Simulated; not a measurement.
# CuEuO2, PBE: a self-consistent calculation at fixed positions

Program: an electronic-structure code (development build), plane waves with its own PAW datasets. The cell is strained, with displaced atoms. It was generated, and needn't be a real material.

## Input

Lengths are in Å, energies in eV and positions fractional. Keys for the starting density, mixing and convergence are left out.

```yaml
crystal:
  lattice:
    - [1.810663, 3.136388, -0.012588]
    - [-1.830015, 3.147561, -0.007696]
    - [-0.001217, -2.113006, 5.707338]
  atoms:
    - { symbol: Cu, position: [0.029424, 0.950928, 0.010123] }
    - { symbol: Eu, position: [0.508325, 0.513598, 0.479644] }
    - { symbol: O, position: [0.033967, 0.169774, 0.334139] }
    - { symbol: O, position: [0.895144, 0.914721, 0.699872] }
kpoints:
  mp_grid: { grid: [6, 6, 3], shift: [0.5, 0.0, 0.0] }
magnetization:
  spin_polarized: false
scf:
  occupations: { method: fermi_dirac }
  lower_state_search: "off"
hamiltonian:
  pseudopotentials: { kind: paw }
  xc: pbe
basis:
  ecutwfc: 420
```

## Result

- Free energy: -16523.1004 eV per cell, -4130.7751 eV per atom (its zero depends on the PAW datasets)
- Energy extrapolated to zero smearing: -16522.7331 eV per cell
- Valence electrons: 48
- k-points at the start of the run: 54
- Spin: not polarised

Electrons near each atom are the smooth valence density's integral over a sphere (radii in Å: Cu 1.40, Eu 1.40, O 0.95). The spheres may overlap, only waves up to 11 Å⁻¹ are summed, and the values aren't ionic charges.

| Atom | Electrons |
|---|---|
| Cu 1 | 18.96 |
| Eu 2 | 15.00 |
| O 3 | 5.77 |
| O 4 | 5.67 |

Long-wave Fourier components of the smooth valence density, as its integral over the cell times exp(-iG·r), in electrons:

| h k l | d, Å | Re | Im |
|---|---|---|---|
| 0 0 1 | 5.700 | -1.08 | -2.34 |
| 0 1 0 | 3.106 | 10.3 | 3.62 |
| 1 1 -1 | 3.094 | 11.6 | 5.77 |
| 1 0 0 | 3.087 | 12.7 | -0.36 |
| 0 1 -1 | 2.964 | 26.0 | 2.68 |
| 1 0 -1 | 2.954 | 23.7 | -3.38 |
| 1 1 0 | 2.943 | 26.6 | 0.35 |
| 0 0 2 | 2.850 | 17.4 | 1.76 |
| 1 1 -2 | 2.540 | 13.2 | -1.06 |
| 0 1 1 | 2.539 | 14.2 | 6.31 |
| 1 0 1 | 2.525 | 15.0 | -3.35 |
| 0 1 -2 | 2.321 | -2.72 | 8.25 |
| 1 0 -2 | 2.320 | -0.36 | -1.34 |
| 1 1 1 | 2.306 | -1.82 | 1.84 |

This state isn't known to be the ground state.
